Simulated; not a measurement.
# Pb10Ca4, a composed functional: a self-consistent calculation at fixed positions

Program: an electronic-structure code (development build), plane waves with its own PAW datasets. The cell is a known structure type with other elements put in, then strained and with its atoms displaced. It was generated, and needn't be a real material.

## Input

Lengths are in Å, energies in eV and positions fractional. Keys for the starting density, mixing and convergence are left out.

```yaml
crystal:
  lattice:
    - [6.949919, 0.09719, 0.031851]
    - [0.162751, 11.93874, -0.01069]
    - [0.018432, -0.003694, 4.067214]
  atoms:
    - { symbol: Pb, position: [0.001404, 0.006099, 0.999822] }
    - { symbol: Pb, position: [0.496098, 0.497349, 0.001613] }
    - { symbol: Ca, position: [0.071045, 0.318674, 0.485381] }
    - { symbol: Ca, position: [0.929771, 0.681223, 0.508127] }
    - { symbol: Ca, position: [0.56317, 0.183101, 0.505212] }
    - { symbol: Ca, position: [0.424745, 0.816244, 0.50212] }
    - { symbol: Pb, position: [0.244238, 0.049695, 0.496171] }
    - { symbol: Pb, position: [0.766007, 0.946754, 0.503104] }
    - { symbol: Pb, position: [0.741113, 0.451438, 0.495045] }
    - { symbol: Pb, position: [0.269149, 0.55227, 0.495754] }
    - { symbol: Pb, position: [0.364797, 0.300004, 0.000983] }
    - { symbol: Pb, position: [0.636922, 0.702664, 0.014] }
    - { symbol: Pb, position: [0.862711, 0.193877, 0.999593] }
    - { symbol: Pb, position: [0.134127, 0.801408, 0.989798] }
kpoints:
  mp_grid: { grid: [3, 2, 5], shift: [0.0, 0.5, 0.5] }
magnetization:
  spin_polarized: false
scf:
  occupations: { method: methfessel_paxton, width: 0.0561 }
  lower_state_search: "off"
hamiltonian:
  pseudopotentials: { kind: paw }
  xc:
    exchange: { pbe: { weight: 1.0, kappa: 0.6, mu: 0.2629 } }
    correlation: pbesol
basis:
  ecutwfc: 420
```

## Result

- Free energy: -127114.2983 eV per cell, -9079.5927 eV per atom (its zero depends on the PAW datasets)
- Energy extrapolated to zero smearing: -127114.2984 eV per cell
- Valence electrons: 180
- k-points at the start of the run: 15
- Spin: not polarised

Electrons near each atom are the smooth valence density's integral over a sphere (radii in Å: Pb 1.40, Ca 1.40). The spheres may overlap, only waves up to 11 Å⁻¹ are summed, and the values aren't ionic charges.

| Atom | Electrons |
|---|---|
| Pb 1 | 12.74 |
| Pb 2 | 12.68 |
| Ca 3 | 8.79 |
| Ca 4 | 8.81 |
| Ca 5 | 8.83 |
| Ca 6 | 8.82 |
| Pb 7 | 12.32 |
| Pb 8 | 12.28 |
| Pb 9 | 12.31 |
| Pb 10 | 12.35 |
| Pb 11 | 12.44 |
| Pb 12 | 12.38 |
| Pb 13 | 12.47 |
| Pb 14 | 12.39 |

Long-wave Fourier components of the smooth valence density, as its integral over the cell times exp(-iG·r), in electrons:

| h k l | d, Å | Re | Im |
|---|---|---|---|
| 0 1 0 | 11.935 | 0.51 | 0.06 |
| 1 0 0 | 6.948 | -0.50 | -0.79 |
| 1 1 0 | 6.078 | 23.6 | 0.40 |
| 0 2 0 | 5.968 | 1.03 | -0.81 |
| 1 -1 0 | 5.934 | 24.4 | -0.19 |
| 1 2 0 | 4.590 | 4.17 | -0.51 |
| 1 -2 0 | 4.466 | -3.22 | 0.56 |
| 0 0 1 | 4.067 | -8.76 | -0.92 |
| 0 3 0 | 3.978 | -1.23 | -1.99 |
| 0 1 -1 | 3.852 | 1.48 | -2.16 |
| 0 1 1 | 3.847 | 0.06 | 0.39 |
| 1 0 1 | 3.524 | 0.59 | 0.92 |
| 1 0 -1 | 3.496 | 0.25 | -0.22 |
| 1 3 0 | 3.494 | 22.6 | -1.90 |

This state isn't known to be the ground state.
